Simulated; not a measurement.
# Cr6Ba2, r2SCAN: a self-consistent calculation at fixed positions

Program: an electronic-structure code (development build), plane waves with its own PAW datasets. The cell is a known structure type with other elements put in, at an estimated volume. It was generated, and needn't be a real material.

## Input

Lengths are in Å, energies in eV and positions fractional. Keys for the starting density, mixing and convergence are left out.

```yaml
crystal:
  lattice:
    - [5.318699, 0.0, 0.0]
    - [0.0, 5.318699, 0.0]
    - [0.0, 0.0, 5.318699]
  atoms:
    - { symbol: Cr, position: [0.25, 0.0, 0.5] }
    - { symbol: Cr, position: [0.5, 0.75, 0.0] }
    - { symbol: Cr, position: [0.75, 0.0, 0.5] }
    - { symbol: Cr, position: [0.5, 0.25, 0.0] }
    - { symbol: Cr, position: [0.0, 0.5, 0.75] }
    - { symbol: Cr, position: [0.0, 0.5, 0.25] }
    - { symbol: Ba, position: [0.0, 0.0, 0.0] }
    - { symbol: Ba, position: [0.5, 0.5, 0.5] }
kpoints:
  mp_grid: { grid: [4, 4, 4], shift: [0.0, 0.0, 0.0] }
magnetization:
  spin_polarized: false
scf:
  occupations: { method: methfessel_paxton, width: 0.0656 }
  lower_state_search: "off"
hamiltonian:
  pseudopotentials: { kind: paw }
  xc: r2scan
basis:
  ecutwfc: 500
```

## Result

- Free energy: -32207.1640 eV per cell, -4025.8955 eV per atom (its zero depends on the PAW datasets)
- Energy extrapolated to zero smearing: -32207.1633 eV per cell
- Valence electrons: 104
- k-points at the start of the run: 10
- Spin: not polarised

Electrons near each atom are the smooth valence density's integral over a sphere (radii in Å: Cr 1.40, Ba 1.40). The spheres may overlap, only waves up to 11 Å⁻¹ are summed, and the values aren't ionic charges.

| Atom | Electrons |
|---|---|
| Cr 1 | 13.12 |
| Cr 2 | 13.12 |
| Cr 3 | 13.12 |
| Cr 4 | 13.12 |
| Cr 5 | 13.12 |
| Cr 6 | 13.12 |
| Ba 7 | 7.72 |
| Ba 8 | 7.72 |

Long-wave Fourier components of the smooth valence density, as its integral over the cell times exp(-iG·r), in electrons:

| h k l | d, Å | Re | Im |
|---|---|---|---|
| 0 1 1 | 3.761 | -11.6 | 0.00 |
| 0 1 -1 | 3.761 | -11.6 | 0.00 |
| 1 0 1 | 3.761 | -11.6 | 0.00 |
| 1 0 -1 | 3.761 | -11.6 | 0.00 |
| 1 1 0 | 3.761 | -11.6 | 0.00 |
| 1 -1 0 | 3.761 | -11.6 | 0.00 |
| 0 0 2 | 2.659 | 22.4 | 0.00 |
| 0 2 0 | 2.659 | 22.4 | 0.00 |
| 2 0 0 | 2.659 | 22.4 | 0.00 |
| 0 1 2 | 2.379 | 31.0 | 0.00 |
| 0 1 -2 | 2.379 | 31.0 | 0.00 |
| 0 2 1 | 2.379 | -31.0 | 0.00 |
| 0 2 -1 | 2.379 | -31.0 | 0.00 |
| 1 0 2 | 2.379 | -31.0 | 0.00 |

This state isn't known to be the ground state.
